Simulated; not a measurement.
# Gd2Sb2, PBE: a self-consistent calculation at fixed positions

Program: an electronic-structure code (development build), plane waves with its own PAW datasets. The cell is a known structure type with other elements put in, at an estimated volume. It was generated, and needn't be a real material.

## Input

Lengths are in Å, energies in eV and positions fractional. Keys for the starting density, mixing and convergence are left out.

```yaml
crystal:
  lattice:
    - [3.07158582, 3.07158582, 0.0]
    - [-3.07158582, 3.07158582, 0.0]
    - [0.0, 0.0, 6.14317163]
  atoms:
    - { symbol: Gd, position: [0.0, 0.0, 0.0], spin: 7.0 }
    - { symbol: Gd, position: [0.5, 0.5, 0.5], spin: 7.0 }
    - { symbol: Sb, position: [0.0, 0.0, 0.5] }
    - { symbol: Sb, position: [0.5, 0.5, 0.0] }
kpoints:
  mp_grid: { grid: [4, 4, 3], shift: [0.0, 0.0, 0.5] }
magnetization:
  spin_polarized: true
scf:
  occupations: { method: fermi_dirac }
hamiltonian:
  pseudopotentials: { kind: paw }
  xc: pbe
basis:
  ecutwfc: 420
```

## Result

- Free energy: -31638.0272 eV per cell, -7909.5068 eV per atom (its zero depends on the PAW datasets)
- Energy extrapolated to zero smearing: -31638.0147 eV per cell
- Valence electrons: 66
- k-points at the start of the run: 12
- Spin: collinear
- Total spin moment of the cell: about 13.9 μB

Electrons near each atom are the smooth valence density's integral over a sphere (radii in Å: Gd 1.40, Sb 1.40). The spheres may overlap, only waves up to 11 Å⁻¹ are summed, and the values aren't ionic charges. The spin moments are the program's own, from other spheres that don't overlap.

| Atom | Electrons | Spin moment, μB |
|---|---|---|
| Gd 1 | 15.71 | 6.95 |
| Gd 2 | 15.71 | 6.95 |
| Sb 3 | 13.34 | -0.06 |
| Sb 4 | 13.34 | -0.06 |

Long-wave Fourier components of the smooth valence density, as its integral over the cell times exp(-iG·r), in electrons:

| h k l | d, Å | Re | Im |
|---|---|---|---|
| 0 1 1 | 3.547 | 3.30 | 0.00 |
| 0 1 -1 | 3.547 | 3.30 | 0.00 |
| 1 0 1 | 3.547 | 3.30 | 0.00 |
| 1 0 -1 | 3.547 | 3.30 | 0.00 |
| 1 1 0 | 3.072 | 39.3 | 0.00 |
| 1 -1 0 | 3.072 | 39.3 | 0.00 |
| 0 0 2 | 3.072 | 39.3 | 0.00 |
| 0 2 0 | 2.172 | 27.5 | 0.00 |
| 2 0 0 | 2.172 | 27.5 | 0.00 |
| 1 1 2 | 2.172 | 27.5 | 0.00 |
| 1 1 -2 | 2.172 | 27.5 | 0.00 |
| 1 -1 2 | 2.172 | 27.5 | 0.00 |
| 1 -1 -2 | 2.172 | 27.5 | 0.00 |
| 1 2 1 | 1.852 | 1.04 | 0.00 |

This state isn't known to be the ground state.
